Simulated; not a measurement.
# O4I2H2Ba2, PBE: a self-consistent calculation at fixed positions

Program: an electronic-structure code (development build), plane waves with its own PAW datasets. The cell is a known structure type with other elements put in, at an estimated volume. It was generated, and needn't be a real material.

## Input

Lengths are in Å, energies in eV and positions fractional. Keys for the starting density, mixing and convergence are left out.

```yaml
crystal:
  lattice:
    - [5.570321, 0.0, 0.0]
    - [2.785161, -6.456166, 0.0]
    - [0.0, 0.0, -5.360371]
  atoms:
    - { symbol: O, position: [0.251, 0.0, 0.0] }
    - { symbol: O, position: [0.749, 0.0, 0.5] }
    - { symbol: O, position: [0.749, 0.0, 0.0] }
    - { symbol: O, position: [0.251, 0.0, 0.5] }
    - { symbol: I, position: [0.748, 0.504, 0.75] }
    - { symbol: I, position: [0.252, 0.496, 0.25] }
    - { symbol: H, position: [0.0689, 0.8622, 0.75] }
    - { symbol: H, position: [0.9311, 0.1378, 0.25] }
    - { symbol: Ba, position: [0.3971, 0.2058, 0.75] }
    - { symbol: Ba, position: [0.6029, 0.7942, 0.25] }
kpoints:
  mp_grid: { grid: [4, 3, 4], shift: [0.5, 0.0, 0.0] }
magnetization:
  spin_polarized: false
scf:
  occupations: { method: fermi_dirac, width: 0.0291 }
  lower_state_search: "off"
hamiltonian:
  pseudopotentials: { kind: paw }
  xc: pbe
basis:
  ecutwfc: 420
```

## Result

- Free energy: -29216.1675 eV per cell, -2921.6168 eV per atom (its zero depends on the PAW datasets)
- Energy extrapolated to zero smearing: -29216.1521 eV per cell
- Valence electrons: 80
- k-points at the start of the run: 18
- Spin: not polarised

Electrons near each atom are the smooth valence density's integral over a sphere (radii in Å: O 0.95, I 1.40, H 0.66, Ba 1.40). The spheres may overlap, only waves up to 11 Å⁻¹ are summed, and the values aren't ionic charges.

| Atom | Electrons |
|---|---|
| O 1 | 5.40 |
| O 2 | 5.40 |
| O 3 | 5.40 |
| O 4 | 5.40 |
| I 5 | 15.08 |
| I 6 | 15.08 |
| H 7 | 0.31 |
| H 8 | 0.31 |
| Ba 9 | 7.64 |
| Ba 10 | 7.64 |

Long-wave Fourier components of the smooth valence density, as its integral over the cell times exp(-iG·r), in electrons:

| h k l | d, Å | Re | Im |
|---|---|---|---|
| 0 1 0 | 6.456 | -1.75 | 0.00 |
| 1 0 0 | 5.115 | -9.71 | 0.00 |
| 1 1 0 | 5.115 | -9.71 | 0.00 |
| 0 1 1 | 4.124 | 8.99 | 0.00 |
| 0 1 -1 | 4.124 | -8.99 | 0.00 |
| 1 0 1 | 3.700 | -17.4 | 0.00 |
| 1 0 -1 | 3.700 | 17.4 | 0.00 |
| 1 1 1 | 3.700 | 17.4 | 0.00 |
| 1 1 -1 | 3.700 | -17.4 | 0.00 |
| 1 2 0 | 3.406 | 4.29 | 0.00 |
| 1 -1 0 | 3.406 | 4.29 | 0.00 |
| 0 2 0 | 3.228 | 32.9 | 0.00 |
| 1 2 1 | 2.875 | -26.2 | 0.00 |
| 1 2 -1 | 2.875 | 26.2 | 0.00 |

This state isn't known to be the ground state.
